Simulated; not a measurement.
# CaMnZr2F11, a composed functional: a self-consistent calculation at fixed positions

Program: an electronic-structure code (development build), plane waves with its own PAW datasets. The cell is a known structure type with other elements put in, then strained and with its atoms displaced. It was generated, and needn't be a real material.

## Input

Lengths are in Å, energies in eV and positions fractional. Keys for the starting density, mixing and convergence are left out.

```yaml
crystal:
  lattice:
    - [4.57507, 3.38074, -0.00497]
    - [4.580774, -3.388428, 0.010832]
    - [3.437355, 0.013366, -7.006028]
  atoms:
    - { symbol: Ca, position: [0.006557, 0.01371, 0.995711] }
    - { symbol: Mn, position: [0.99706, 0.99031, 0.494969] }
    - { symbol: Zr, position: [0.509415, 0.505511, 0.767095] }
    - { symbol: Zr, position: [0.524573, 0.479231, 0.233069] }
    - { symbol: F, position: [0.501537, 0.500555, 0.504154] }
    - { symbol: F, position: [0.326298, 0.663954, 0.00528] }
    - { symbol: F, position: [0.649624, 0.331815, 0.014773] }
    - { symbol: F, position: [0.239904, 0.274474, 0.357755] }
    - { symbol: F, position: [0.723974, 0.763991, 0.645471] }
    - { symbol: F, position: [0.253701, 0.253398, 0.908999] }
    - { symbol: F, position: [0.726254, 0.727886, 0.096638] }
    - { symbol: F, position: [0.231385, 0.796019, 0.679692] }
    - { symbol: F, position: [0.181549, 0.795049, 0.315031] }
    - { symbol: F, position: [0.774387, 0.208445, 0.32153] }
    - { symbol: F, position: [0.799649, 0.240955, 0.682665] }
kpoints:
  mp_grid: { grid: [4, 4, 3], shift: [0.0, 0.0, 0.5] }
magnetization:
  spin_polarized: false
scf:
  occupations: { method: fermi_dirac }
  lower_state_search: "off"
hamiltonian:
  pseudopotentials: { kind: paw }
  xc: { exchange: { rpw86: 0.26, pbe: 0.74 }, correlation: lyp }
basis:
  ecutwfc: 420
```

## Result

- Free energy: -23054.7100 eV per cell, -1536.9807 eV per atom (its zero depends on the PAW datasets)
- Energy extrapolated to zero smearing: -23054.6313 eV per cell
- Valence electrons: 126
- k-points at the start of the run: 26
- Spin: not polarised

Electrons near each atom are the smooth valence density's integral over a sphere (radii in Å: Ca 1.40, Mn 1.40, Zr 1.40, F 0.96). The spheres may overlap, only waves up to 11 Å⁻¹ are summed, and the values aren't ionic charges.

| Atom | Electrons |
|---|---|
| Ca 1 | 8.55 |
| Mn 2 | 14.58 |
| Zr 3 | 10.54 |
| Zr 4 | 10.80 |
| F 5 | 6.78 |
| F 6 | 6.79 |
| F 7 | 6.84 |
| F 8 | 6.72 |
| F 9 | 6.75 |
| F 10 | 6.76 |
| F 11 | 6.80 |
| F 12 | 6.74 |
| F 13 | 6.73 |
| F 14 | 6.80 |
| F 15 | 6.75 |

Long-wave Fourier components of the smooth valence density, as its integral over the cell times exp(-iG·r), in electrons:

| h k l | d, Å | Re | Im |
|---|---|---|---|
| 0 0 1 | 7.008 | -4.97 | -1.00 |
| 0 1 0 | 5.235 | -5.84 | -1.03 |
| 1 0 0 | 5.217 | -5.57 | 1.25 |
| 1 0 1 | 4.901 | -11.9 | -2.81 |
| 0 1 1 | 4.893 | -14.3 | -0.98 |
| 1 1 1 | 4.518 | -5.94 | -2.74 |
| 1 1 0 | 4.111 | 52.5 | -2.25 |
| 0 1 -1 | 3.729 | -5.45 | -1.75 |
| 1 0 -1 | 3.712 | -8.44 | 0.34 |
| 1 1 2 | 3.546 | -0.68 | 1.21 |
| 0 0 2 | 3.504 | 8.23 | -0.87 |
| 1 0 2 | 3.385 | 35.7 | 2.22 |
| 1 -1 0 | 3.385 | 32.9 | -1.55 |
| 0 1 2 | 3.375 | 36.0 | 2.26 |

This state isn't known to be the ground state.
